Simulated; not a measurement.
# SrCd2Sb4Mg2Ba, a composed functional: a self-consistent calculation at fixed positions

Program: an electronic-structure code (development build), plane waves with its own PAW datasets. The cell is a stack of two films. It was generated, and needn't be a real material.

## Input

Lengths are in Å, energies in eV and positions fractional. Keys for the starting density, mixing and convergence are left out.

```yaml
crystal:
  lattice:
    - [4.847157, -0.031012, -0.026854]
    - [2.396719, 4.19924, 0.002282]
    - [-0.091366, 0.061714, 16.315744]
  atoms:
    - { symbol: Sr, position: [0.711735, 0.763497, 0.433988] }
    - { symbol: Cd, position: [0.002749, 0.135519, 0.243664] }
    - { symbol: Cd, position: [0.347625, 0.451124, 0.119971] }
    - { symbol: Sb, position: [0.040026, 0.12473, 0.079582] }
    - { symbol: Sb, position: [0.386123, 0.389626, 0.324451] }
    - { symbol: Mg, position: [0.18056, 0.220715, 0.549903] }
    - { symbol: Mg, position: [0.462823, 0.568031, 0.902044] }
    - { symbol: Sb, position: [0.050054, 0.319123, 0.895719] }
    - { symbol: Sb, position: [0.372986, 0.679925, 0.593205] }
    - { symbol: Ba, position: [0.759107, 0.922452, 0.750056] }
kpoints:
  mp_grid: { grid: [4, 4, 2], shift: [0.5, 0.0, 0.0] }
magnetization:
  spin_polarized: false
scf:
  occupations: { method: gaussian, width: 0.05 }
  lower_state_search: "off"
hamiltonian:
  pseudopotentials: { kind: paw }
  xc: { exchange: r2scan, correlation: pbesol }
basis:
  ecutwfc: 500
```

## Result

- Free energy: -55984.3318 eV per cell, -5598.4332 eV per atom (its zero depends on the PAW datasets)
- Energy extrapolated to zero smearing: -55984.3310 eV per cell
- Valence electrons: 140
- k-points at the start of the run: 16
- Spin: not polarised

Electrons near each atom are the smooth valence density's integral over a sphere (radii in Å: Sr 1.40, Cd 1.40, Sb 1.40, Mg 1.40, Ba 1.40). The spheres may overlap, only waves up to 11 Å⁻¹ are summed, and the values aren't ionic charges.

| Atom | Electrons |
|---|---|
| Sr 1 | 8.05 |
| Cd 2 | 18.68 |
| Cd 3 | 18.67 |
| Sb 4 | 13.18 |
| Sb 5 | 13.15 |
| Mg 6 | 9.01 |
| Mg 7 | 8.91 |
| Sb 8 | 13.26 |
| Sb 9 | 13.29 |
| Ba 10 | 7.34 |

Long-wave Fourier components of the smooth valence density, as its integral over the cell times exp(-iG·r), in electrons:

| h k l | d, Å | Re | Im |
|---|---|---|---|
| 0 0 1 | 16.315 | 10.7 | -21.9 |
| 0 0 2 | 8.157 | -1.18 | -10.3 |
| 0 0 3 | 5.438 | -12.2 | 18.8 |
| 1 0 0 | 4.225 | 6.45 | -32.8 |
| 0 1 0 | 4.214 | -15.5 | -27.7 |
| 1 1 0 | 4.179 | 18.5 | -9.69 |
| 1 0 -1 | 4.103 | 24.0 | 2.88 |
| 0 1 1 | 4.088 | -31.5 | -20.6 |
| 0 0 4 | 4.079 | -24.5 | -19.1 |
| 1 0 1 | 4.077 | 3.95 | -12.2 |
| 0 1 -1 | 4.073 | 16.7 | -18.4 |
| 1 1 -1 | 4.054 | 3.61 | 11.7 |
| 1 1 1 | 4.042 | 18.8 | -15.8 |
| 1 0 -2 | 3.772 | 12.5 | -8.03 |

This state isn't known to be the ground state.
